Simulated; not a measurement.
# Au2TmIn, PBE +U with spin-orbit coupling: a self-consistent calculation at fixed positions

Program: an electronic-structure code (development build), plane waves with its own PAW datasets. The cell matches entry 1510433 of the Crystallography Open Database, at 1.032 times its volume per atom.

## Input

Lengths are in Å, energies in eV and positions fractional. Keys for the starting density, mixing and convergence are left out.

```yaml
crystal:
  lattice:
    - [0.0, 3.463641, 3.463641]
    - [3.463641, 0.0, 3.463641]
    - [3.463641, 3.463641, 0.0]
  atoms:
    - { symbol: Au, position: [0.25, 0.25, 0.25] }
    - { symbol: Au, position: [0.75, 0.75, 0.75] }
    - { symbol: Tm, position: [0.5, 0.5, 0.5] }
    - { symbol: In, position: [0.0, 0.0, 0.0] }
kpoints:
  mp_grid: { grid: [5, 5, 5], shift: [0.0, 0.0, 0.0] }
magnetization:
  noncollinear: true
  spin_orbit: true
scf:
  occupations: { method: cold, width: 0.1311 }
hamiltonian:
  pseudopotentials: { kind: paw_fr }
  xc: pbe
  hubbard:
    projectors: all-electron-ortho-atomic
    sites: [{ species: Tm, l: f, u_eff: 1.95 }]
basis:
  ecutwfc: 420
```

## Result

- Free energy: -44901.8355 eV per cell, -11225.4589 eV per atom (its zero depends on the PAW datasets)
- Energy extrapolated to zero smearing: -44901.8241 eV per cell
- Valence electrons: 74
- k-points at the start of the run: 63 (the crystal's symmetry wasn't imposed)
- Spin: spinor wavefunctions, with every site's spin moment under 0.01 μB

Electrons near each atom are the smooth valence density's integral over a sphere (radii in Å: Au 1.40, Tm 1.40, In 1.40). The spheres may overlap, only waves up to 11 Å⁻¹ are summed, and the values aren't ionic charges.

| Atom | Electrons |
|---|---|
| Au 1 | 17.86 |
| Au 2 | 17.86 |
| Tm 3 | 20.91 |
| In 4 | 11.41 |

Eigenvalues of the Hubbard occupation matrices (spin and orbital together):

- Tm 3 4f: 0.30 0.30 0.99 0.99 0.99 0.99 0.99 0.99 1.00 1.00 1.00 1.00 1.00 1.00

Long-wave Fourier components of the smooth valence density, as its integral over the cell times exp(-iG·r), in electrons:

| h k l | d, Å | Re | Im |
|---|---|---|---|
| 0 0 1 | 3.999 | -8.78 | 0.00 |
| 0 1 0 | 3.999 | -8.78 | 0.00 |
| 1 0 0 | 3.999 | -8.78 | 0.00 |
| 1 1 1 | 3.999 | -8.78 | 0.00 |
| 0 1 1 | 3.464 | -0.81 | 0.00 |
| 1 0 1 | 3.464 | -0.81 | 0.00 |
| 1 1 0 | 3.464 | -0.81 | 0.00 |
| 0 1 -1 | 2.449 | 38.7 | 0.00 |
| 1 0 -1 | 2.449 | 38.7 | 0.00 |
| 1 1 2 | 2.449 | 38.7 | 0.00 |
| 1 -1 0 | 2.449 | 38.7 | 0.00 |
| 1 2 1 | 2.449 | 38.7 | 0.00 |
| 2 1 1 | 2.449 | 38.7 | 0.00 |
| 0 1 2 | 2.089 | -7.07 | 0.00 |

A later search on this cell and these settings reached a lower state, so the state above isn't the ground state. An open f shell has many self-consistent states, and a run often ends in a higher one.
